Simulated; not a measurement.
# HgO2, a composed functional: a self-consistent calculation at fixed positions

Program: an electronic-structure code (development build), plane waves with its own PAW datasets. The cell is a known structure type with other elements put in, at an estimated volume. It was generated, and needn't be a real material.

## Input

Lengths are in Å, energies in eV and positions fractional. Keys for the starting density, mixing and convergence are left out.

```yaml
crystal:
  lattice:
    - [0.0, 2.801138, 2.801138]
    - [2.801138, 0.0, 2.801138]
    - [2.801138, 2.801138, 0.0]
  atoms:
    - { symbol: Hg, position: [0.0, 0.0, 0.0] }
    - { symbol: O, position: [0.25, 0.25, 0.25] }
    - { symbol: O, position: [0.75, 0.75, 0.75] }
kpoints:
  mp_grid: { grid: [3, 3, 3], shift: [0, 0, 0] }
magnetization:
  spin_polarized: false
scf:
  occupations: { method: fermi_dirac }
hamiltonian:
  pseudopotentials: { kind: paw }
  xc: { preset: r2scan0, exx: 0.319 }
basis:
  ecutwfc: 500
```

## Result

The hybrid ran on the mesh above. Its free energy and density were then corrected to a 6×6×6 mesh, by adding the change that an r2SCAN run showed between the two meshes.

- Free energy: -14950.8347 eV per cell, -4983.6116 eV per atom (its zero depends on the PAW datasets)
- Valence electrons: 32
- k-points at the start of the run: 4
- Spin: not polarised

Electrons near each atom are the smooth valence density's integral over a sphere (radii in Å: Hg 1.40, O 0.95). The spheres may overlap, only waves up to 11 Å⁻¹ are summed, and the values aren't ionic charges.

| Atom | Electrons |
|---|---|
| Hg 1 | 18.26 |
| O 2 | 5.36 |
| O 3 | 5.36 |

Long-wave Fourier components of the smooth valence density, as its integral over the cell times exp(-iG·r), in electrons:

| h k l | d, Å | Re | Im |
|---|---|---|---|
| 0 0 1 | 3.235 | 13.2 | 0.00 |
| 0 1 0 | 3.235 | 13.2 | 0.00 |
| 1 0 0 | 3.235 | 13.2 | 0.00 |
| 1 1 1 | 3.235 | 13.2 | 0.00 |
| 0 1 1 | 2.801 | 3.39 | 0.00 |
| 1 0 1 | 2.801 | 3.39 | 0.00 |
| 1 1 0 | 2.801 | 3.39 | 0.00 |
| 0 1 -1 | 1.981 | 13.5 | 0.00 |
| 1 0 -1 | 1.981 | 13.5 | 0.00 |
| 1 1 2 | 1.981 | 13.5 | 0.00 |
| 1 -1 0 | 1.981 | 13.5 | 0.00 |
| 1 2 1 | 1.981 | 13.5 | 0.00 |
| 2 1 1 | 1.981 | 13.5 | 0.00 |
| 0 1 2 | 1.689 | 5.77 | 0.00 |

A later search on this cell and these settings reached a state 156 meV per atom lower, so the state above isn't the ground state.
